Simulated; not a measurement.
# AlTiCu2, a composed functional: a self-consistent calculation at fixed positions

Program: an electronic-structure code (development build), plane waves with its own PAW datasets. The cell matches entry 1541231 of the Crystallography Open Database, at 0.990 times its volume per atom.

## Input

Lengths are in Å, energies in eV and positions fractional. Keys for the starting density, mixing and convergence are left out.

```yaml
crystal:
  lattice:
    - [0.0, 3.002144, 3.002144]
    - [3.002144, 0.0, 3.002144]
    - [3.002144, 3.002144, 0.0]
  atoms:
    - { symbol: Al, position: [0.0, 0.0, 0.0] }
    - { symbol: Ti, position: [0.5, 0.5, 0.5] }
    - { symbol: Cu, position: [0.25, 0.25, 0.25] }
    - { symbol: Cu, position: [0.75, 0.75, 0.75] }
kpoints:
  mp_grid: { grid: [3, 3, 3], shift: [0, 0, 0] }
magnetization:
  spin_polarized: false
scf:
  occupations: { method: cold, width: 0.0141 }
hamiltonian:
  pseudopotentials: { kind: paw }
  xc:
    exchange: pbe
    correlation: pbe
    exx: { coeff: 0.456, omega: 0.297 }
basis:
  ecutwfc: 420
```

## Result

The hybrid ran on the mesh above. Its free energy and density were then corrected to a 5×5×5 mesh, by adding the change that a PBE run showed between the two meshes.

- Free energy: -16284.8235 eV per cell, -4071.2059 eV per atom (its zero depends on the PAW datasets)
- Valence electrons: 53
- k-points at the start of the run: 4
- Spin: not polarised

Electrons near each atom are the smooth valence density's integral over a sphere (radii in Å: Al 1.40, Ti 1.40, Cu 1.40). The spheres may overlap, only waves up to 11 Å⁻¹ are summed, and the values aren't ionic charges.

| Atom | Electrons |
|---|---|
| Al 1 | 2.40 |
| Ti 2 | 10.92 |
| Cu 3 | 18.96 |
| Cu 4 | 18.96 |

Long-wave Fourier components of the smooth valence density, as its integral over the cell times exp(-iG·r), in electrons:

| h k l | d, Å | Re | Im |
|---|---|---|---|
| 0 0 1 | 3.467 | -7.12 | 0.00 |
| 0 1 0 | 3.467 | -7.12 | 0.00 |
| 1 0 0 | 3.467 | -7.12 | 0.00 |
| 1 1 1 | 3.467 | -7.12 | 0.00 |
| 0 1 1 | 3.002 | -21.7 | 0.00 |
| 1 0 1 | 3.002 | -21.7 | 0.00 |
| 1 1 0 | 3.002 | -21.7 | 0.00 |
| 0 1 -1 | 2.123 | 28.9 | 0.00 |
| 1 0 -1 | 2.123 | 28.9 | 0.00 |
| 1 1 2 | 2.123 | 28.9 | 0.00 |
| 1 2 1 | 2.123 | 28.9 | 0.00 |
| 1 -1 0 | 2.123 | 28.9 | 0.00 |
| 2 1 1 | 2.123 | 28.9 | 0.00 |
| 0 1 2 | 1.810 | -4.33 | 0.00 |

This state isn't known to be the ground state.
